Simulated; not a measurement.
# O6Pb2Ti2, PBE +U: a self-consistent calculation at fixed positions

Program: an electronic-structure code (development build), plane waves with its own PAW datasets. The cell matches entry 1521255 of the Crystallography Open Database, at 0.996 times its volume per atom.

## Input

Lengths are in Å, energies in eV and positions fractional. Keys for the starting density, mixing and convergence are left out.

```yaml
crystal:
  lattice:
    - [3.89922835, 0.0, 0.0]
    - [0.0, 3.89922835, 0.0]
    - [0.0, 0.0, 8.25970408]
  atoms:
    - { symbol: O, position: [0.5, 0.0, 0.3065] }
    - { symbol: O, position: [0.5, 0.0, 0.8065] }
    - { symbol: O, position: [0.0, 0.5, 0.3065] }
    - { symbol: O, position: [0.0, 0.5, 0.8065] }
    - { symbol: O, position: [0.5, 0.5, 0.06695] }
    - { symbol: O, position: [0.5, 0.5, 0.56695] }
    - { symbol: Pb, position: [0.0, 0.0, 0.0] }
    - { symbol: Pb, position: [0.0, 0.0, 0.5] }
    - { symbol: Ti, position: [0.5, 0.5, 0.26405] }
    - { symbol: Ti, position: [0.5, 0.5, 0.76405] }
kpoints:
  mp_grid: { grid: [5, 5, 2], shift: [0.5, 0.5, 0.0] }
magnetization:
  spin_polarized: true
scf:
  occupations: { method: fermi_dirac }
hamiltonian:
  pseudopotentials: { kind: paw }
  xc: pbe
  hubbard: { projectors: atomic, sites: [{ species: Ti, l: d, u_eff: 4.37 }] }
basis:
  ecutwfc: 420
```

## Result

- Free energy: -32214.2470 eV per cell, -3221.4247 eV per atom (its zero depends on the PAW datasets)
- Energy extrapolated to zero smearing: -32214.2470 eV per cell
- Valence electrons: 88
- k-points at the start of the run: 12
- Spin: collinear, with every site's spin moment under 0.01 μB

Electrons near each atom are the smooth valence density's integral over a sphere (radii in Å: O 0.95, Pb 1.40, Ti 1.40). The spheres may overlap, only waves up to 11 Å⁻¹ are summed, and the values aren't ionic charges.

| Atom | Electrons |
|---|---|
| O 1 | 5.72 |
| O 2 | 5.72 |
| O 3 | 5.72 |
| O 4 | 5.72 |
| O 5 | 5.82 |
| O 6 | 5.82 |
| Pb 7 | 11.84 |
| Pb 8 | 11.84 |
| Ti 9 | 12.51 |
| Ti 10 | 12.51 |

Long-wave Fourier components of the smooth valence density, as its integral over the cell times exp(-iG·r), in electrons:

| h k l | d, Å | Re | Im |
|---|---|---|---|
| 0 0 2 | 4.130 | -6.99 | 8.84 |
| 0 1 0 | 3.899 | -8.63 | 0.00 |
| 1 0 0 | 3.899 | -8.63 | 0.00 |
| 0 1 2 | 2.835 | 21.8 | 4.05 |
| 0 1 -2 | 2.835 | 21.8 | -4.05 |
| 1 0 2 | 2.835 | 21.8 | 4.05 |
| 1 0 -2 | 2.835 | 21.8 | -4.05 |
| 1 1 0 | 2.757 | 18.5 | 0.00 |
| 1 -1 0 | 2.757 | 18.5 | 0.00 |
| 1 1 2 | 2.293 | 15.4 | -12.9 |
| 1 1 -2 | 2.293 | 15.4 | 12.9 |
| 1 -1 2 | 2.293 | 15.4 | -12.9 |
| 1 -1 -2 | 2.293 | 15.4 | 12.9 |
| 0 0 4 | 2.065 | 19.5 | -22.4 |

This state isn't known to be the ground state.
